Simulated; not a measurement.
# Ga4Cu2, r2SCANh: a self-consistent calculation at fixed positions

Program: an electronic-structure code (development build), plane waves with its own PAW datasets. The cell is strained, with displaced atoms. It was generated, and needn't be a real material.

## Input

Lengths are in Å, energies in eV and positions fractional. Keys for the starting density, mixing and convergence are left out.

```yaml
crystal:
  lattice:
    - [5.543632, -0.02276, 0.002674]
    - [-0.01138, 2.790852, -0.010632]
    - [2.774575, -0.033316, 5.657832]
  atoms:
    - { symbol: Ga, position: [0.093439, 0.495061, 0.294274], spin: 0.0 }
    - { symbol: Ga, position: [0.598551, 0.516453, 0.306147], spin: 0.0 }
    - { symbol: Ga, position: [0.390405, 0.505585, 0.721281], spin: 0.0 }
    - { symbol: Ga, position: [0.918133, 0.473098, 0.688812], spin: 0.0 }
    - { symbol: Cu, position: [0.008929, 0.985362, 0.007605], spin: 1.0 }
    - { symbol: Cu, position: [0.516211, 0.99162, 0.981783], spin: 1.0 }
kpoints:
  mp_grid: { grid: [2, 4, 2], shift: [0, 0, 0] }
magnetization:
  spin_polarized: true
scf:
  occupations: { method: fermi_dirac }
hamiltonian:
  pseudopotentials: { kind: paw }
  xc: r2scanh
basis:
  ecutwfc: 500
```

## Result

The hybrid ran on the mesh above. Its free energy and density were then corrected to a 4×6×3 mesh, by adding the change that an r2SCAN run showed between the two meshes.

- Free energy: -28419.9660 eV per cell, -4736.6610 eV per atom (its zero depends on the PAW datasets)
- Valence electrons: 90
- k-points at the start of the run: 12
- Spin: collinear, with every site's spin moment under 0.01 μB

Electrons near each atom are the smooth valence density's integral over a sphere (radii in Å: Ga 1.40, Cu 1.40). The spheres may overlap, only waves up to 11 Å⁻¹ are summed, and the values aren't ionic charges.

| Atom | Electrons |
|---|---|
| Ga 1 | 12.29 |
| Ga 2 | 12.17 |
| Ga 3 | 12.31 |
| Ga 4 | 12.26 |
| Cu 5 | 18.84 |
| Cu 6 | 18.77 |

Long-wave Fourier components of the smooth valence density, as its integral over the cell times exp(-iG·r), in electrons:

| h k l | d, Å | Re | Im |
|---|---|---|---|
| 0 0 1 | 5.656 | 21.3 | 1.29 |
| 1 0 1 | 4.980 | 0.42 | -3.20 |
| 1 0 0 | 4.976 | 1.36 | -0.53 |
| 1 0 2 | 3.119 | 0.36 | -5.54 |
| 1 0 -1 | 3.117 | -2.59 | 1.89 |
| 0 0 2 | 2.828 | -0.61 | 3.01 |
| 0 1 0 | 2.791 | -6.59 | 1.52 |
| 2 0 1 | 2.772 | -6.72 | -2.88 |
| 0 1 -1 | 2.510 | 34.5 | 1.30 |
| 0 1 1 | 2.495 | 37.4 | 3.02 |
| 2 0 2 | 2.490 | 33.7 | -2.75 |
| 2 0 0 | 2.488 | 37.7 | -4.42 |
| 1 -1 1 | 2.446 | -1.06 | -3.24 |
| 1 -1 0 | 2.438 | -1.09 | 3.37 |

This state isn't known to be the ground state.
